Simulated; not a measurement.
# RuZr, a composed functional: a self-consistent calculation at fixed positions

Program: an electronic-structure code (development build), plane waves with its own PAW datasets. The cell is a known structure type with other elements put in, at an estimated volume. It was generated, and needn't be a real material.

## Input

Lengths are in Å, energies in eV and positions fractional. Keys for the starting density, mixing and convergence are left out.

```yaml
crystal:
  lattice:
    - [3.135416, 0.0, 0.0]
    - [0.0, 3.135416, 0.0]
    - [0.0, 0.0, 3.135416]
  atoms:
    - { symbol: Ru, position: [0.0, 0.0, 0.0] }
    - { symbol: Zr, position: [0.5, 0.5, 0.5] }
kpoints:
  mp_grid: { grid: [6, 6, 6], shift: [0.5, 0.5, 0.5] }
magnetization:
  spin_polarized: false
scf:
  occupations: { method: fermi_dirac, width: 0.0885 }
  lower_state_search: "off"
hamiltonian:
  pseudopotentials: { kind: paw }
  xc: { exchange: pbe, correlation: pbe }
basis:
  ecutwfc: 420
```

## Result

- Free energy: -10063.5281 eV per cell, -5031.7640 eV per atom (its zero depends on the PAW datasets)
- Energy extrapolated to zero smearing: -10063.5239 eV per cell
- Valence electrons: 28
- k-points at the start of the run: 10
- Spin: not polarised

Electrons near each atom are the smooth valence density's integral over a sphere (radii in Å: Ru 1.40, Zr 1.40). The spheres may overlap, only waves up to 11 Å⁻¹ are summed, and the values aren't ionic charges.

| Atom | Electrons |
|---|---|
| Ru 1 | 15.49 |
| Zr 2 | 10.49 |

Long-wave Fourier components of the smooth valence density, as its integral over the cell times exp(-iG·r), in electrons:

| h k l | d, Å | Re | Im |
|---|---|---|---|
| 0 0 1 | 3.135 | 3.81 | 0.00 |
| 0 1 0 | 3.135 | 3.81 | 0.00 |
| 1 0 0 | 3.135 | 3.81 | 0.00 |
| 0 1 1 | 2.217 | 10.6 | 0.00 |
| 0 1 -1 | 2.217 | 10.6 | 0.00 |
| 1 0 1 | 2.217 | 10.6 | 0.00 |
| 1 0 -1 | 2.217 | 10.6 | 0.00 |
| 1 1 0 | 2.217 | 10.6 | 0.00 |
| 1 -1 0 | 2.217 | 10.6 | 0.00 |
| 1 1 1 | 1.810 | 2.23 | 0.00 |
| 1 1 -1 | 1.810 | 2.23 | 0.00 |
| 1 -1 1 | 1.810 | 2.23 | 0.00 |
| 1 -1 -1 | 1.810 | 2.23 | 0.00 |
| 0 0 2 | 1.568 | 5.09 | 0.00 |

This state isn't known to be the ground state.
